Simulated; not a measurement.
# Pd2InSiS4, PBE: a self-consistent calculation at fixed positions

Program: an electronic-structure code (development build), plane waves with its own PAW datasets. The cell is a crystal's, with a point defect. It was generated, and needn't be a real material.

## Input

Lengths are in Å, energies in eV and positions fractional. Keys for the starting density, mixing and convergence are left out.

```yaml
crystal:
  lattice:
    - [-0.039342, 5.391032, -0.045902]
    - [5.655551, -0.039342, 0.024002]
    - [2.783913, 2.72211, -5.283473]
  atoms:
    - { symbol: Pd, position: [0.997135, 0.993841, 0.998866] }
    - { symbol: Pd, position: [0.745421, 0.253682, 0.490491] }
    - { symbol: In, position: [0.4906, 0.503865, 0.003935] }
    - { symbol: Si, position: [0.248161, 0.754594, 0.492132] }
    - { symbol: S, position: [0.375989, 0.352844, 0.744913] }
    - { symbol: S, position: [0.644708, 0.132267, 0.254143] }
    - { symbol: S, position: [0.877871, 0.902394, 0.763358] }
    - { symbol: S, position: [0.107968, 0.623901, 0.255966] }
kpoints:
  mp_grid: { grid: [4, 4, 4], shift: [0.5, 0.5, 0.0] }
magnetization:
  spin_polarized: false
scf:
  occupations: { method: fermi_dirac, width: 0.027 }
  lower_state_search: "off"
hamiltonian:
  pseudopotentials: { kind: paw }
  xc: pbe
basis:
  ecutwfc: 420
```

## Result

- Free energy: -23788.3840 eV per cell, -2973.5480 eV per atom (its zero depends on the PAW datasets)
- Energy extrapolated to zero smearing: -23788.3767 eV per cell
- Valence electrons: 77
- k-points at the start of the run: 32
- Spin: not polarised

Electrons near each atom are the smooth valence density's integral over a sphere (radii in Å: Pd 1.40, In 1.40, Si 1.40, S 1.32). The spheres may overlap, only waves up to 11 Å⁻¹ are summed, and the values aren't ionic charges.

| Atom | Electrons |
|---|---|
| Pd 1 | 17.72 |
| Pd 2 | 17.70 |
| In 3 | 11.65 |
| Si 4 | 3.09 |
| S 5 | 5.54 |
| S 6 | 5.60 |
| S 7 | 5.60 |
| S 8 | 5.60 |

Long-wave Fourier components of the smooth valence density, as its integral over the cell times exp(-iG·r), in electrons:

| h k l | d, Å | Re | Im |
|---|---|---|---|
| 0 0 1 | 5.272 | 7.95 | -1.19 |
| 0 1 0 | 5.002 | 5.43 | -13.1 |
| 0 1 1 | 4.966 | 5.67 | 15.4 |
| 1 0 1 | 4.833 | 7.16 | -12.9 |
| 1 0 0 | 4.766 | 5.24 | 13.0 |
| 1 -1 0 | 3.929 | 7.33 | -0.36 |
| 1 1 1 | 3.874 | 7.45 | -0.03 |
| 1 -1 1 | 3.179 | 33.5 | 13.1 |
| 1 1 2 | 3.132 | 31.9 | -8.49 |
| 1 -1 -1 | 3.123 | 33.2 | -10.6 |
| 1 1 0 | 3.112 | 33.1 | 11.9 |
| 0 1 -1 | 2.997 | 4.78 | 10.6 |
| 0 1 2 | 2.974 | 4.37 | -8.40 |
| 1 0 2 | 2.967 | 1.68 | 11.0 |

This state isn't known to be the ground state.
